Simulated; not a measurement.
# Na4Rh4Rb8F24, BLYP: a self-consistent calculation at fixed positions

Program: an electronic-structure code (development build), plane waves with its own PAW datasets. The cell is a slab in vacuum. It was generated, and needn't be a real material.

## Input

Lengths are in Å, energies in eV and positions fractional. Keys for the starting density, mixing and convergence are left out.

```yaml
crystal:
  lattice:
    - [6.091642, 0.0, 0.0]
    - [-0.043356, -6.059069, 0.0]
    - [0.0, 0.0, 32.40265021]
  atoms:
    - { symbol: Na, position: [0.895, 0.12212, 0.33369733] }
    - { symbol: Na, position: [0.384196, 0.613271, 0.46680811] }
    - { symbol: Na, position: [0.871427, 0.111708, 0.59936494] }
    - { symbol: Na, position: [0.354999, 0.588857, 0.73027647] }
    - { symbol: Rh, position: [0.377531, 0.595522, 0.33268652] }
    - { symbol: Rh, position: [0.876779, 0.114954, 0.46628426] }
    - { symbol: Rh, position: [0.372975, 0.609716, 0.59937924] }
    - { symbol: Rh, position: [0.866413, 0.11248, 0.73767578] }
    - { symbol: Rb, position: [0.389336, 0.10921, 0.2664909] }
    - { symbol: Rb, position: [0.870691, 0.602425, 0.40017595] }
    - { symbol: Rb, position: [0.377484, 0.117759, 0.5329232] }
    - { symbol: Rb, position: [0.863407, 0.614337, 0.66505854] }
    - { symbol: Rb, position: [0.886415, 0.611314, 0.26324396] }
    - { symbol: Rb, position: [0.383633, 0.103875, 0.39894386] }
    - { symbol: Rb, position: [0.879289, 0.602498, 0.53245655] }
    - { symbol: Rb, position: [0.37313, 0.102381, 0.66448427] }
    - { symbol: F, position: [0.888809, 0.134286, 0.26232422] }
    - { symbol: F, position: [0.375922, 0.600781, 0.3958181] }
    - { symbol: F, position: [0.87163, 0.10286, 0.53025279] }
    - { symbol: F, position: [0.37162, 0.586178, 0.66393258] }
    - { symbol: F, position: [0.611331, 0.851183, 0.33447181] }
    - { symbol: F, position: [0.09154, 0.339077, 0.46629104] }
    - { symbol: F, position: [0.598608, 0.847288, 0.59811478] }
    - { symbol: F, position: [0.099982, 0.331747, 0.73391177] }
    - { symbol: F, position: [0.38404, 0.623465, 0.27119948] }
    - { symbol: F, position: [0.871159, 0.108672, 0.40340858] }
    - { symbol: F, position: [0.358413, 0.623516, 0.53558683] }
    - { symbol: F, position: [0.882203, 0.103469, 0.67180455] }
    - { symbol: F, position: [0.144452, 0.366147, 0.33195795] }
    - { symbol: F, position: [0.632499, 0.874023, 0.4662677] }
    - { symbol: F, position: [0.140605, 0.372651, 0.60010931] }
    - { symbol: F, position: [0.646266, 0.862495, 0.73445368] }
    - { symbol: F, position: [0.607755, 0.377151, 0.33140852] }
    - { symbol: F, position: [0.111396, 0.875886, 0.46474585] }
    - { symbol: F, position: [0.601587, 0.343413, 0.59774373] }
    - { symbol: F, position: [0.092792, 0.864319, 0.73658669] }
    - { symbol: F, position: [0.142622, 0.833078, 0.33294167] }
    - { symbol: F, position: [0.630463, 0.352949, 0.46395707] }
    - { symbol: F, position: [0.143453, 0.847519, 0.59935816] }
    - { symbol: F, position: [0.630342, 0.329187, 0.73421434] }
kpoints:
  mp_grid: { grid: [3, 3, 1], shift: [0.0, 0.0, 0.0] }
magnetization:
  spin_polarized: false
scf:
  occupations: { method: cold, width: 0.0855 }
  lower_state_search: "off"
hamiltonian:
  pseudopotentials: { kind: paw }
  xc: blyp
efield:
  axis: 3
  dipole_correction: true
  amplitude: 0.072
basis:
  ecutwfc: 420
```

## Result

- Free energy: -77351.8357 eV per cell, -1933.7959 eV per atom (its zero depends on the PAW datasets)
- Energy extrapolated to zero smearing: -77351.8324 eV per cell
- Valence electrons: 344
- k-points at the start of the run: 5
- Spin: not polarised

Electrons near each atom are the smooth valence density's integral over a sphere (radii in Å: Na 1.40, Rh 1.40, Rb 1.40, F 0.96). The spheres may overlap, only waves up to 11 Å⁻¹ are summed, and the values aren't ionic charges.

| Atom | Electrons |
|---|---|
| Na 1 | 8.46 |
| Na 2 | 8.46 |
| Na 3 | 8.45 |
| Na 4 | 8.38 |
| Rh 5 | 16.47 |
| Rh 6 | 16.40 |
| Rh 7 | 16.25 |
| Rh 8 | 16.19 |
| Rb 9 | 7.43 |
| Rb 10 | 7.46 |
| Rb 11 | 7.46 |
| Rb 12 | 7.45 |
| Rb 13 | 7.43 |
| Rb 14 | 7.46 |
| Rb 15 | 7.45 |
| Rb 16 | 7.45 |
| F 17 | 6.65 |
| F 18 | 6.69 |
| F 19 | 6.68 |
| F 20 | 6.68 |
| F 21 | 6.67 |
| F 22 | 6.75 |
| F 23 | 6.71 |
| F 24 | 6.70 |
| F 25 | 6.68 |
| F 26 | 6.69 |
| F 27 | 6.68 |
| F 28 | 6.64 |
| F 29 | 6.71 |
| F 30 | 6.69 |
| F 31 | 6.70 |
| F 32 | 6.67 |
| F 33 | 6.72 |
| F 34 | 6.68 |
| F 35 | 6.68 |
| F 36 | 6.66 |
| F 37 | 6.69 |
| F 38 | 6.68 |
| F 39 | 6.69 |
| F 40 | 6.69 |

Long-wave Fourier components of the smooth valence density, as its integral over the cell times exp(-iG·r), in electrons:

| h k l | d, Å | Re | Im |
|---|---|---|---|
| 0 0 1 | 32.403 | -204 | 10.4 |
| 0 0 2 | 16.201 | -21.8 | 4.04 |
| 0 0 3 | 10.801 | 64.8 | -13.0 |
| 0 0 4 | 8.101 | 23.6 | -8.94 |
| 0 0 5 | 6.481 | -35.9 | 20.2 |
| 1 0 0 | 6.091 | 0.06 | -0.42 |
| 0 1 0 | 6.059 | -1.01 | -4.53 |
| 1 0 1 | 5.987 | -4.24 | 10.3 |
| 1 0 -1 | 5.987 | 10.3 | -4.93 |
| 0 1 1 | 5.956 | 8.19 | 9.62 |
| 0 1 -1 | 5.956 | -3.79 | -9.00 |
| 1 0 2 | 5.702 | -4.14 | 2.69 |
| 1 0 -2 | 5.702 | 2.45 | -1.52 |
| 0 1 2 | 5.675 | 4.82 | 2.17 |

This state isn't known to be the ground state.
